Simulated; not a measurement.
# Cu2Ni2Se4Mn, LDA: a self-consistent calculation at fixed positions

Program: an electronic-structure code (development build), plane waves with its own PAW datasets. The cell is a crystal's, with a point defect. It was generated, and needn't be a real material.

## Input

Lengths are in Å, energies in eV and positions fractional. Keys for the starting density, mixing and convergence are left out.

```yaml
crystal:
  lattice:
    - [0.004996, 5.652312, 0.013554]
    - [5.640711, 0.004996, 0.018005]
    - [2.805118, 2.815303, -5.556488]
  atoms:
    - { symbol: Cu, position: [0.962406, 0.966337, 0.04425] }
    - { symbol: Cu, position: [0.794471, 0.259607, 0.457826] }
    - { symbol: Ni, position: [0.504254, 0.505604, 0.993972] }
    - { symbol: Ni, position: [0.232007, 0.753332, 0.480951] }
    - { symbol: Se, position: [0.357015, 0.38107, 0.76048] }
    - { symbol: Se, position: [0.609468, 0.16137, 0.24175] }
    - { symbol: Se, position: [0.871187, 0.878689, 0.741513] }
    - { symbol: Se, position: [0.161127, 0.636603, 0.217007] }
    - { symbol: Mn, position: [0.97373, 0.472362, 0.975418] }
kpoints:
  mp_grid: { grid: [4, 4, 3], shift: [0.5, 0.5, 0.5] }
magnetization:
  spin_polarized: false
scf:
  occupations: { method: methfessel_paxton, width: 0.025 }
  lower_state_search: "off"
hamiltonian:
  pseudopotentials: { kind: paw }
  xc: lda
total_charge: -1
basis:
  ecutwfc: 420
```

## Result

- Free energy: -50022.3920 eV per cell, -5558.0436 eV per atom (its zero depends on the PAW datasets)
- Energy extrapolated to zero smearing: -50022.3919 eV per cell
- Valence electrons: 154
- k-points at the start of the run: 24
- Spin: not polarised

Electrons near each atom are the smooth valence density's integral over a sphere (radii in Å: Cu 1.40, Ni 1.38, Se 1.40, Mn 1.40). The spheres may overlap, only waves up to 11 Å⁻¹ are summed, and the values aren't ionic charges.

| Atom | Electrons |
|---|---|
| Cu 1 | 18.63 |
| Cu 2 | 18.61 |
| Ni 3 | 17.94 |
| Ni 4 | 17.61 |
| Se 5 | 15.15 |
| Se 6 | 15.38 |
| Se 7 | 15.20 |
| Se 8 | 15.29 |
| Mn 9 | 14.91 |

Long-wave Fourier components of the smooth valence density, as its integral over the cell times exp(-iG·r), in electrons:

| h k l | d, Å | Re | Im |
|---|---|---|---|
| 0 0 1 | 5.572 | 17.0 | -8.33 |
| 1 0 0 | 5.051 | 17.4 | 3.22 |
| 0 1 0 | 5.046 | -14.8 | -0.12 |
| 1 0 1 | 5.031 | 7.25 | 3.02 |
| 0 1 1 | 5.020 | -17.5 | -2.89 |
| 1 1 1 | 3.996 | -10.5 | -8.35 |
| 1 -1 0 | 3.989 | -10.8 | 2.52 |
| 1 1 0 | 3.260 | 49.7 | 43.2 |
| 1 -1 1 | 3.245 | 39.6 | 44.1 |
| 1 -1 -1 | 3.242 | 46.6 | -45.0 |
| 1 1 2 | 3.235 | 50.0 | -45.9 |
| 0 1 -1 | 3.111 | -9.39 | 7.19 |
| 1 0 -1 | 3.111 | 3.51 | 3.39 |
| 1 0 2 | 3.098 | 12.0 | -0.10 |

This state isn't known to be the ground state.
